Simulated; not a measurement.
# Rh6As4Yb, r2SCAN: a self-consistent calculation at fixed positions

Program: an electronic-structure code (development build), plane waves with its own PAW datasets. The cell is strained, with displaced atoms. It was generated, and needn't be a real material.

## Input

Lengths are in Å, energies in eV and positions fractional. Keys for the starting density, mixing and convergence are left out.

```yaml
crystal:
  lattice:
    - [7.106986, -0.058903, -0.03959]
    - [-3.604504, 6.19341, 0.084595]
    - [-0.020624, 0.038981, 3.777644]
  atoms:
    - { symbol: Rh, position: [0.194373, 0.811556, 0.496396] }
    - { symbol: Rh, position: [0.5943, 0.805704, 0.514347] }
    - { symbol: Rh, position: [0.206633, 0.392609, 0.494088] }
    - { symbol: As, position: [0.818008, 0.203794, 0.48848] }
    - { symbol: As, position: [0.380697, 0.188222, 0.494098] }
    - { symbol: As, position: [0.812372, 0.62924, 0.514696] }
    - { symbol: As, position: [0.351165, 0.674632, 0.005244] }
    - { symbol: Yb, position: [0.000784, 0.994711, 0.990587] }
    - { symbol: Rh, position: [0.534441, 0.463387, 0.980589] }
    - { symbol: Rh, position: [0.936278, 0.471638, 0.994056] }
    - { symbol: Rh, position: [0.532698, 0.059445, 0.984911] }
kpoints:
  mp_grid: { grid: [3, 3, 5], shift: [0.5, 0.0, 0.5] }
magnetization:
  spin_polarized: false
scf:
  occupations: { method: cold, width: 0.0351 }
  lower_state_search: standard
hamiltonian:
  pseudopotentials: { kind: paw }
  xc: r2scan
basis:
  ecutwfc: 500
```

## Result

- Free energy: -71763.3042 eV per cell, -6523.9367 eV per atom (its zero depends on the PAW datasets)
- Energy extrapolated to zero smearing: -71763.3048 eV per cell
- Valence electrons: 186
- k-points at the start of the run: 23
- Spin: not polarised

Electrons near each atom are the smooth valence density's integral over a sphere (radii in Å: Rh 1.40, As 1.40, Yb 1.40). The spheres may overlap, only waves up to 11 Å⁻¹ are summed, and the values aren't ionic charges.

| Atom | Electrons |
|---|---|
| Rh 1 | 16.64 |
| Rh 2 | 16.67 |
| Rh 3 | 16.61 |
| As 4 | 14.55 |
| As 5 | 14.66 |
| As 6 | 14.61 |
| As 7 | 14.80 |
| Yb 8 | 22.14 |
| Rh 9 | 16.54 |
| Rh 10 | 16.49 |
| Rh 11 | 16.56 |

Long-wave Fourier components of the smooth valence density, as its integral over the cell times exp(-iG·r), in electrons:

| h k l | d, Å | Re | Im |
|---|---|---|---|
| 1 -1 0 | 6.200 | -2.00 | 1.24 |
| 0 1 0 | 6.162 | -1.32 | 4.22 |
| 1 0 0 | 6.113 | -4.45 | -3.53 |
| 0 0 1 | 3.777 | -4.44 | 4.12 |
| 1 -2 0 | 3.582 | 2.84 | -1.28 |
| 2 -1 0 | 3.553 | 4.89 | -6.22 |
| 1 1 0 | 3.532 | 3.71 | -2.47 |
| 1 -1 -1 | 3.254 | -0.07 | -3.98 |
| 0 1 1 | 3.250 | -0.24 | -0.80 |
| 1 0 1 | 3.215 | -1.70 | 2.36 |
| 1 0 -1 | 3.212 | 3.60 | 5.39 |
| 1 -1 1 | 3.197 | 2.87 | 0.18 |
| 0 1 -1 | 3.191 | 3.24 | -0.65 |
| 2 -2 0 | 3.100 | 8.29 | -10.1 |

This state isn't known to be the ground state.
